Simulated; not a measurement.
# TiRb2Br6, PBE: a self-consistent calculation at fixed positions

Program: an electronic-structure code (development build), plane waves with its own PAW datasets. The cell is a known structure type with other elements put in, at an estimated volume. It was generated, and needn't be a real material.

## Input

Lengths are in Å, energies in eV and positions fractional. Keys for the starting density, mixing and convergence are left out.

```yaml
crystal:
  lattice:
    - [0.0, 5.082055, 5.082055]
    - [5.082055, 0.0, 5.082055]
    - [5.082055, 5.082055, 0.0]
  atoms:
    - { symbol: Ti, position: [0.0, 0.0, 0.0] }
    - { symbol: Rb, position: [0.25, 0.25, 0.25] }
    - { symbol: Rb, position: [0.75, 0.75, 0.75] }
    - { symbol: Br, position: [0.765, 0.235, 0.235] }
    - { symbol: Br, position: [0.235, 0.765, 0.235] }
    - { symbol: Br, position: [0.235, 0.765, 0.765] }
    - { symbol: Br, position: [0.765, 0.235, 0.765] }
    - { symbol: Br, position: [0.235, 0.235, 0.765] }
    - { symbol: Br, position: [0.765, 0.765, 0.235] }
kpoints:
  mp_grid: { grid: [3, 3, 3], shift: [0.0, 0.0, 0.0] }
magnetization:
  spin_polarized: false
scf:
  occupations: { method: fermi_dirac, width: 0.0241 }
  lower_state_search: "off"
hamiltonian:
  pseudopotentials: { kind: paw }
  xc: pbe
basis:
  ecutwfc: 420
```

## Result

- Free energy: -25745.9853 eV per cell, -2860.6650 eV per atom (its zero depends on the PAW datasets)
- Energy extrapolated to zero smearing: -25745.9853 eV per cell
- Valence electrons: 72
- k-points at the start of the run: 4
- Spin: not polarised

Electrons near each atom are the smooth valence density's integral over a sphere (radii in Å: Ti 1.40, Rb 1.40, Br 1.40). The spheres may overlap, only waves up to 11 Å⁻¹ are summed, and the values aren't ionic charges.

| Atom | Electrons |
|---|---|
| Ti 1 | 11.35 |
| Rb 2 | 7.45 |
| Rb 3 | 7.45 |
| Br 4 | 6.18 |
| Br 5 | 6.18 |
| Br 6 | 6.18 |
| Br 7 | 6.18 |
| Br 8 | 6.18 |
| Br 9 | 6.18 |

Long-wave Fourier components of the smooth valence density, as its integral over the cell times exp(-iG·r), in electrons:

| h k l | d, Å | Re | Im |
|---|---|---|---|
| 0 0 1 | 5.868 | 13.3 | 0.00 |
| 0 1 0 | 5.868 | 13.3 | 0.00 |
| 1 0 0 | 5.868 | 13.3 | 0.00 |
| 1 1 1 | 5.868 | 13.3 | 0.00 |
| 0 1 1 | 5.082 | 7.16 | 0.00 |
| 1 0 1 | 5.082 | 7.16 | 0.00 |
| 1 1 0 | 5.082 | 7.16 | 0.00 |
| 0 1 -1 | 3.594 | 10.9 | 0.00 |
| 1 0 -1 | 3.594 | 10.9 | 0.00 |
| 1 1 2 | 3.594 | 10.9 | 0.00 |
| 1 2 1 | 3.594 | 10.9 | 0.00 |
| 1 -1 0 | 3.594 | 10.9 | 0.00 |
| 2 1 1 | 3.594 | 10.9 | 0.00 |
| 0 1 2 | 3.065 | 6.75 | 0.00 |

This state isn't known to be the ground state.
